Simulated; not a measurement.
# Cl4Te4Cd6, a composed functional: a self-consistent calculation at fixed positions

Program: an electronic-structure code (development build), plane waves with its own PAW datasets. The cell is a slab in vacuum. It was generated, and needn't be a real material.

## Input

Lengths are in Å, energies in eV and positions fractional. Keys for the starting density, mixing and convergence are left out.

```yaml
crystal:
  lattice:
    - [12.880243, 0.0, 0.0]
    - [-0.002522, -7.897367, 0.0]
    - [0.0, 0.0, 10.807758]
  atoms:
    - { symbol: Cl, position: [0.65692, 0.756939, 0.315793] }
    - { symbol: Cl, position: [0.121501, 0.738253, 0.217571] }
    - { symbol: Cl, position: [0.915788, 0.42647, 0.068535] }
    - { symbol: Cl, position: [0.37559, 0.367938, 0.080081] }
    - { symbol: Te, position: [0.121917, 0.254066, 0.28949] }
    - { symbol: Te, position: [0.891694, 0.961384, 0.031838] }
    - { symbol: Te, position: [0.673475, 0.268861, 0.186988] }
    - { symbol: Te, position: [0.389419, 0.837717, 0.072522] }
    - { symbol: Cd, position: [0.163037, 0.484512, 0.082652] }
    - { symbol: Cd, position: [0.870261, 0.699471, 0.234398] }
    - { symbol: Cd, position: [0.262708, 0.047276, 0.196683] }
    - { symbol: Cd, position: [0.523582, 0.460707, 0.2792] }
    - { symbol: Cd, position: [0.983096, 0.121437, 0.16741] }
    - { symbol: Cd, position: [0.538977, 0.054195, 0.153841] }
kpoints:
  mp_grid: { grid: [2, 3, 1], shift: [0.0, 0.5, 0.0] }
magnetization:
  spin_polarized: false
scf:
  occupations: { method: fermi_dirac }
  lower_state_search: "off"
hamiltonian:
  pseudopotentials: { kind: paw }
  xc: { exchange: r2scan, correlation: pbesol }
basis:
  ecutwfc: 500
```

## Result

- Free energy: -82028.4880 eV per cell, -5859.1777 eV per atom (its zero depends on the PAW datasets)
- Energy extrapolated to zero smearing: -82028.4820 eV per cell
- Valence electrons: 212
- k-points at the start of the run: 4
- Spin: not polarised

Electrons near each atom are the smooth valence density's integral over a sphere (radii in Å: Cl 1.28, Te 1.40, Cd 1.40). The spheres may overlap, only waves up to 11 Å⁻¹ are summed, and the values aren't ionic charges.

| Atom | Electrons |
|---|---|
| Cl 1 | 6.15 |
| Cl 2 | 6.21 |
| Cl 3 | 6.18 |
| Cl 4 | 6.17 |
| Te 5 | 14.27 |
| Te 6 | 14.29 |
| Te 7 | 14.19 |
| Te 8 | 14.12 |
| Cd 9 | 18.41 |
| Cd 10 | 18.36 |
| Cd 11 | 18.68 |
| Cd 12 | 18.51 |
| Cd 13 | 19.13 |
| Cd 14 | 18.77 |

Long-wave Fourier components of the smooth valence density, as its integral over the cell times exp(-iG·r), in electrons:

| h k l | d, Å | Re | Im |
|---|---|---|---|
| 1 0 0 | 12.880 | 9.35 | -9.56 |
| 0 0 1 | 10.808 | 83.5 | -155 |
| 1 0 1 | 8.279 | 6.30 | -13.4 |
| 1 0 -1 | 8.279 | 15.0 | -9.49 |
| 0 1 0 | 7.897 | 16.3 | -21.1 |
| 1 -1 0 | 6.734 | 12.6 | -0.41 |
| 1 1 0 | 6.732 | -7.75 | 0.83 |
| 2 0 0 | 6.440 | 22.3 | -3.46 |
| 0 1 1 | 6.376 | -1.70 | -15.4 |
| 0 1 -1 | 6.376 | 40.6 | 3.74 |
| 1 -1 1 | 5.715 | -35.7 | -0.75 |
| 1 -1 -1 | 5.715 | -5.56 | 29.5 |
| 1 1 1 | 5.714 | -7.30 | 20.3 |
| 1 1 -1 | 5.714 | 6.16 | 5.48 |

This state isn't known to be the ground state.
